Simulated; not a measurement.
# IrGa2Li, LDA with spin-orbit coupling: a self-consistent calculation at fixed positions

Program: an electronic-structure code (development build), plane waves with its own PAW datasets. The cell is a known structure type with other elements put in, then strained and with its atoms displaced. It was generated, and needn't be a real material.

## Input

Lengths are in Å, energies in eV and positions fractional. Keys for the starting density, mixing and convergence are left out.

```yaml
crystal:
  lattice:
    - [0.009692, 2.941268, 2.88788]
    - [3.079537, -0.067475, 2.965047]
    - [3.016045, 2.954943, -0.003982]
  atoms:
    - { symbol: Ir, position: [0.507759, 0.473468, 0.485828] }
    - { symbol: Ga, position: [0.274212, 0.32313, 0.229871] }
    - { symbol: Ga, position: [0.715178, 0.68833, 0.82928] }
    - { symbol: Li, position: [0.946358, 0.977453, 0.092284] }
kpoints:
  mp_grid: { grid: [5, 5, 5], shift: [0.5, 0.5, 0.5] }
magnetization:
  noncollinear: true
  spin_orbit: true
scf:
  occupations: { method: fermi_dirac, width: 0.0554 }
hamiltonian:
  pseudopotentials: { kind: paw_fr }
  xc: lda
basis:
  ecutwfc: 420
```

## Result

- Free energy: -19310.2892 eV per cell, -4827.5723 eV per atom (its zero depends on the PAW datasets)
- Energy extrapolated to zero smearing: -19310.2829 eV per cell
- Valence electrons: 46
- k-points at the start of the run: 63
- Spin: spinor wavefunctions, with every site's spin moment under 0.01 μB

Electrons near each atom are the smooth valence density's integral over a sphere (radii in Å: Ir 1.40, Ga 1.40, Li 1.40). The spheres may overlap, only waves up to 11 Å⁻¹ are summed, and the values aren't ionic charges.

| Atom | Electrons |
|---|---|
| Ir 1 | 16.41 |
| Ga 2 | 12.75 |
| Ga 3 | 12.64 |
| Li 4 | 3.35 |

Long-wave Fourier components of the smooth valence density, as its integral over the cell times exp(-iG·r), in electrons:

| h k l | d, Å | Re | Im |
|---|---|---|---|
| 0 1 0 | 3.525 | -17.4 | -1.33 |
| 0 0 1 | 3.428 | -3.66 | -3.30 |
| 1 1 1 | 3.420 | -3.39 | -3.64 |
| 1 0 0 | 3.404 | -12.9 | 1.13 |
| 0 1 1 | 3.042 | -6.25 | 5.80 |
| 1 0 1 | 2.981 | -6.02 | 2.72 |
| 1 1 0 | 2.927 | -3.37 | 2.06 |
| 1 -1 0 | 2.148 | 22.0 | -0.07 |
| 1 2 1 | 2.135 | 18.0 | -0.06 |
| 0 1 -1 | 2.117 | 17.9 | 3.05 |
| 1 1 2 | 2.111 | 20.4 | -4.41 |
| 1 0 -1 | 2.084 | 19.1 | 3.08 |
| 2 1 1 | 2.061 | 19.6 | -0.63 |
| 0 2 1 | 1.851 | 3.39 | -4.13 |

This state isn't known to be the ground state.
